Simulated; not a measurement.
# Te2Si6Fe, r2SCAN: a self-consistent calculation at fixed positions

Program: an electronic-structure code (development build), plane waves with its own PAW datasets. The cell is a known structure type with other elements put in, then strained and with its atoms displaced. It was generated, and needn't be a real material.

## Input

Lengths are in Å, energies in eV and positions fractional. Keys for the starting density, mixing and convergence are left out.

```yaml
crystal:
  lattice:
    - [7.287044, 0.127628, 0.089434]
    - [-3.532993, 6.518957, -0.000206]
    - [0.043552, 0.025029, 3.577578]
  atoms:
    - { symbol: Te, position: [0.332493, 0.665407, 0.946517] }
    - { symbol: Te, position: [0.668246, 0.335999, 0.033856] }
    - { symbol: Si, position: [0.633771, 0.981635, 0.514376] }
    - { symbol: Si, position: [0.440622, 0.440191, 0.480166] }
    - { symbol: Si, position: [0.999383, 0.585018, 0.521295] }
    - { symbol: Fe, position: [0.002905, 0.000439, 0.475645] }
    - { symbol: Si, position: [0.231414, 0.002963, 0.055591] }
    - { symbol: Si, position: [0.748265, 0.799972, 0.993943] }
    - { symbol: Si, position: [0.017127, 0.217618, 0.977114] }
kpoints:
  mp_grid: { grid: [3, 3, 5], shift: [0.0, 0.5, 0.5] }
magnetization:
  spin_polarized: false
scf:
  occupations: { method: gaussian, width: 0.0161 }
  lower_state_search: "off"
hamiltonian:
  pseudopotentials: { kind: paw }
  xc: r2scan
basis:
  ecutwfc: 500
```

## Result

- Free energy: -22302.6274 eV per cell, -2478.0697 eV per atom (its zero depends on the PAW datasets)
- Energy extrapolated to zero smearing: -22302.6269 eV per cell
- Valence electrons: 72
- k-points at the start of the run: 23
- Spin: not polarised

Electrons near each atom are the smooth valence density's integral over a sphere (radii in Å: Te 1.40, Si 1.40, Fe 1.40). The spheres may overlap, only waves up to 11 Å⁻¹ are summed, and the values aren't ionic charges.

| Atom | Electrons |
|---|---|
| Te 1 | 14.16 |
| Te 2 | 14.10 |
| Si 3 | 3.13 |
| Si 4 | 3.05 |
| Si 5 | 2.95 |
| Fe 6 | 16.06 |
| Si 7 | 3.17 |
| Si 8 | 3.28 |
| Si 9 | 3.19 |

Long-wave Fourier components of the smooth valence density, as its integral over the cell times exp(-iG·r), in electrons:

| h k l | d, Å | Re | Im |
|---|---|---|---|
| 0 1 0 | 6.579 | 2.77 | 0.65 |
| 1 0 0 | 6.466 | 2.59 | 0.64 |
| 1 -1 0 | 6.282 | 3.86 | 1.47 |
| 1 1 0 | 3.815 | 32.3 | -0.23 |
| 1 -2 0 | 3.702 | 32.9 | 1.31 |
| 2 -1 0 | 3.641 | 29.7 | -0.76 |
| 0 0 1 | 3.576 | 8.01 | -0.79 |
| 0 2 0 | 3.290 | 4.41 | 0.27 |
| 2 0 0 | 3.233 | 2.56 | -1.45 |
| 1 0 1 | 3.167 | -15.0 | -2.01 |
| 0 1 1 | 3.160 | -23.3 | -3.16 |
| 2 -2 0 | 3.141 | 2.08 | 0.62 |
| 1 -1 1 | 3.128 | -23.9 | -2.79 |
| 0 1 -1 | 3.125 | -14.1 | 2.13 |

This state isn't known to be the ground state.
